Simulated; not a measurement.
# Zn2Cu2, PBE: a self-consistent calculation at fixed positions

Program: an electronic-structure code (development build), plane waves with its own PAW datasets. The cell is a known structure type with other elements put in, then strained and with its atoms displaced. It was generated, and needn't be a real material.

## Input

Lengths are in Å, energies in eV and positions fractional. Keys for the starting density, mixing and convergence are left out.

```yaml
crystal:
  lattice:
    - [4.040728, 0.00323, -0.003214]
    - [0.00323, 4.079411, -0.00317]
    - [-0.002623, -0.002587, 3.327656]
  atoms:
    - { symbol: Zn, position: [0.003676, 0.489801, 0.50459] }
    - { symbol: Zn, position: [0.524897, 0.011159, 0.460611] }
    - { symbol: Cu, position: [0.974541, 0.0078, 0.979838] }
    - { symbol: Cu, position: [0.539955, 0.478153, 0.010551] }
kpoints:
  mp_grid: { grid: [5, 5, 5], shift: [0.0, 0.0, 0.0] }
magnetization:
  spin_polarized: false
scf:
  occupations: { method: fermi_dirac }
  lower_state_search: "off"
hamiltonian:
  pseudopotentials: { kind: paw }
  xc: pbe
basis:
  ecutwfc: 420
```

## Result

- Free energy: -19888.4803 eV per cell, -4972.1201 eV per atom (its zero depends on the PAW datasets)
- Energy extrapolated to zero smearing: -19888.4533 eV per cell
- Valence electrons: 62
- k-points at the start of the run: 63
- Spin: not polarised

Electrons near each atom are the smooth valence density's integral over a sphere (radii in Å: Zn 1.40, Cu 1.40). The spheres may overlap, only waves up to 11 Å⁻¹ are summed, and the values aren't ionic charges.

| Atom | Electrons |
|---|---|
| Zn 1 | 11.37 |
| Zn 2 | 11.39 |
| Cu 3 | 18.59 |
| Cu 4 | 18.59 |

Long-wave Fourier components of the smooth valence density, as its integral over the cell times exp(-iG·r), in electrons:

| h k l | d, Å | Re | Im |
|---|---|---|---|
| 0 1 0 | 4.079 | 0.13 | -4.35 |
| 1 0 0 | 4.041 | 0.42 | 7.94 |
| 0 0 1 | 3.328 | 12.8 | -1.02 |
| 1 1 0 | 2.873 | 12.1 | 1.48 |
| 1 -1 0 | 2.869 | 10.8 | -1.02 |
| 0 1 -1 | 2.580 | 0.43 | -1.98 |
| 0 1 1 | 2.577 | 0.11 | -1.00 |
| 1 0 -1 | 2.571 | -0.40 | -0.14 |
| 1 0 1 | 2.567 | 0.10 | 9.12 |
| 1 1 -1 | 2.177 | 37.0 | -3.39 |
| 1 -1 -1 | 2.173 | 36.6 | -5.44 |
| 1 -1 1 | 2.173 | 35.6 | -1.02 |
| 1 1 1 | 2.172 | 37.2 | 0.90 |
| 0 2 0 | 2.040 | 35.3 | 1.92 |

This state isn't known to be the ground state.
